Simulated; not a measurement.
# Ge6Ta10, r2SCAN: a self-consistent calculation at fixed positions

Program: an electronic-structure code (development build), plane waves with its own PAW datasets. The cell is a known structure type with other elements put in, at an estimated volume. It was generated, and needn't be a real material.

## Input

Lengths are in Å, energies in eV and positions fractional. Keys for the starting density, mixing and convergence are left out.

```yaml
crystal:
  lattice:
    - [0.0, 0.0, 5.141851]
    - [5.01991, -5.01991, 2.570926]
    - [5.01991, 5.01991, -2.570926]
  atoms:
    - { symbol: Ge, position: [0.67, 0.5, 0.84] }
    - { symbol: Ge, position: [0.17, 0.16, 0.5] }
    - { symbol: Ge, position: [0.33, 0.5, 0.16] }
    - { symbol: Ge, position: [0.83, 0.84, 0.5] }
    - { symbol: Ta, position: [0.223, 0.851, 0.297] }
    - { symbol: Ta, position: [0.074, 0.703, 0.851] }
    - { symbol: Ta, position: [0.777, 0.149, 0.703] }
    - { symbol: Ta, position: [0.926, 0.297, 0.149] }
    - { symbol: Ta, position: [0.277, 0.297, 0.851] }
    - { symbol: Ta, position: [0.426, 0.851, 0.703] }
    - { symbol: Ta, position: [0.723, 0.703, 0.149] }
    - { symbol: Ta, position: [0.574, 0.149, 0.297] }
    - { symbol: Ta, position: [0.75, 0.5, 0.5] }
    - { symbol: Ta, position: [0.25, 0.5, 0.5] }
    - { symbol: Ge, position: [0.25, 0.0, 0.0] }
    - { symbol: Ge, position: [0.75, 0.0, 0.0] }
kpoints:
  mp_grid: { grid: [4, 3, 3], shift: [0.0, 0.0, 0.0] }
magnetization:
  spin_polarized: false
scf:
  occupations: { method: cold, width: 0.0148 }
  lower_state_search: "off"
hamiltonian:
  pseudopotentials: { kind: paw }
  xc: r2scan
basis:
  ecutwfc: 500
```

## Result

- Free energy: -125266.8435 eV per cell, -7829.1777 eV per atom (its zero depends on the PAW datasets)
- Energy extrapolated to zero smearing: -125266.8434 eV per cell
- Valence electrons: 214
- k-points at the start of the run: 14
- Spin: not polarised

Electrons near each atom are the smooth valence density's integral over a sphere (radii in Å: Ge 1.40, Ta 1.40). The spheres may overlap, only waves up to 11 Å⁻¹ are summed, and the values aren't ionic charges.

| Atom | Electrons |
|---|---|
| Ge 1 | 13.46 |
| Ge 2 | 13.46 |
| Ge 3 | 13.46 |
| Ge 4 | 13.46 |
| Ta 5 | 11.30 |
| Ta 6 | 11.30 |
| Ta 7 | 11.30 |
| Ta 8 | 11.30 |
| Ta 9 | 11.30 |
| Ta 10 | 11.30 |
| Ta 11 | 11.30 |
| Ta 12 | 11.30 |
| Ta 13 | 11.45 |
| Ta 14 | 11.45 |
| Ge 15 | 13.67 |
| Ge 16 | 13.67 |

Long-wave Fourier components of the smooth valence density, as its integral over the cell times exp(-iG·r), in electrons:

| h k l | d, Å | Re | Im |
|---|---|---|---|
| 0 1 0 | 7.099 | 4.74 | 0.00 |
| 0 0 1 | 7.099 | 4.74 | 0.00 |
| 0 1 1 | 5.020 | 4.50 | 0.00 |
| 0 1 -1 | 5.020 | 4.51 | 0.00 |
| 0 2 0 | 3.550 | 13.5 | 0.00 |
| 0 0 2 | 3.550 | 13.5 | 0.00 |
| 1 2 0 | 3.382 | -11.3 | 0.00 |
| 1 2 -1 | 3.382 | 11.3 | 0.00 |
| 1 0 1 | 3.382 | -11.3 | 0.00 |
| 1 0 -2 | 3.382 | 11.3 | 0.00 |
| 1 1 1 | 3.382 | 11.3 | 0.00 |
| 1 1 -2 | 3.382 | -11.3 | 0.00 |
| 1 -1 0 | 3.382 | 11.3 | 0.00 |
| 1 -1 -1 | 3.382 | -11.3 | 0.00 |

This state isn't known to be the ground state.
